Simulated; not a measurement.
# Ti2F2N2, PBE with spin-orbit coupling: a self-consistent calculation at fixed positions

Program: an electronic-structure code (development build), plane waves with its own PAW datasets. The cell is a known structure type with other elements put in, at an estimated volume. It was generated, and needn't be a real material.

## Input

Lengths are in Å, energies in eV and positions fractional. Keys for the starting density, mixing and convergence are left out.

```yaml
crystal:
  lattice:
    - [1.41037775, 2.44284321, 0.0]
    - [-1.41037775, 2.44284321, 0.0]
    - [0.0, 0.0, 9.22458116]
  atoms:
    - { symbol: Ti, position: [0.0, 0.0, 4.0e-05], spin: 1, spin_axis: [0.0, 0.0, 1.0] }
    - { symbol: Ti, position: [0.0, 0.0, 0.50004], spin: 1, spin_axis: [0.0, 0.0, 1.0] }
    - { symbol: F, position: [0.3333, 0.3334, 0.2466] }
    - { symbol: F, position: [0.6666, 0.6667, 0.7466] }
    - { symbol: "N", position: [0.6667, 0.6666, 0.098] }
    - { symbol: "N", position: [0.3334, 0.3333, 0.598] }
kpoints:
  mp_grid: { grid: [7, 7, 2], shift: [0.0, 0.0, 0.5] }
magnetization:
  noncollinear: true
  spin_orbit: true
scf:
  occupations: { method: fermi_dirac }
hamiltonian:
  pseudopotentials: { kind: paw_fr }
  xc: pbe
basis:
  ecutwfc: 420
```

## Result

- Free energy: -7381.2869 eV per cell, -1230.2145 eV per atom (its zero depends on the PAW datasets)
- Energy extrapolated to zero smearing: -7381.2812 eV per cell
- Valence electrons: 48
- k-points at the start of the run: 49
- Spin: spinor wavefunctions, with every site's spin moment under 0.01 μB

Electrons near each atom are the smooth valence density's integral over a sphere (radii in Å: Ti 1.40, F 0.96, N 1.02). The spheres may overlap, only waves up to 11 Å⁻¹ are summed, and the values aren't ionic charges.

| Atom | Electrons |
|---|---|
| Ti 1 | 12.01 |
| Ti 2 | 12.01 |
| F 3 | 6.61 |
| F 4 | 6.61 |
| N 5 | 5.02 |
| N 6 | 5.02 |

Long-wave Fourier components of the smooth valence density, as its integral over the cell times exp(-iG·r), in electrons:

| h k l | d, Å | Re | Im |
|---|---|---|---|
| 0 0 2 | 4.612 | 8.80 | -8.73 |
| 0 1 0 | 2.443 | 4.51 | 0.00 |
| 1 0 0 | 2.443 | 4.51 | 0.00 |
| 1 1 0 | 2.443 | 4.51 | 0.00 |
| 0 1 1 | 2.361 | -5.45 | 3.75 |
| 0 1 -1 | 2.361 | 5.45 | 3.75 |
| 1 0 1 | 2.361 | -5.45 | 3.75 |
| 1 0 -1 | 2.361 | 5.45 | 3.75 |
| 1 1 1 | 2.361 | 5.45 | -3.75 |
| 1 1 -1 | 2.361 | -5.45 | -3.75 |
| 0 0 4 | 2.306 | 17.2 | -3.04 |
| 0 1 2 | 2.159 | 14.1 | 2.36 |
| 0 1 -2 | 2.159 | 14.1 | -2.36 |
| 1 0 2 | 2.159 | 14.1 | 2.36 |

This state isn't known to be the ground state.
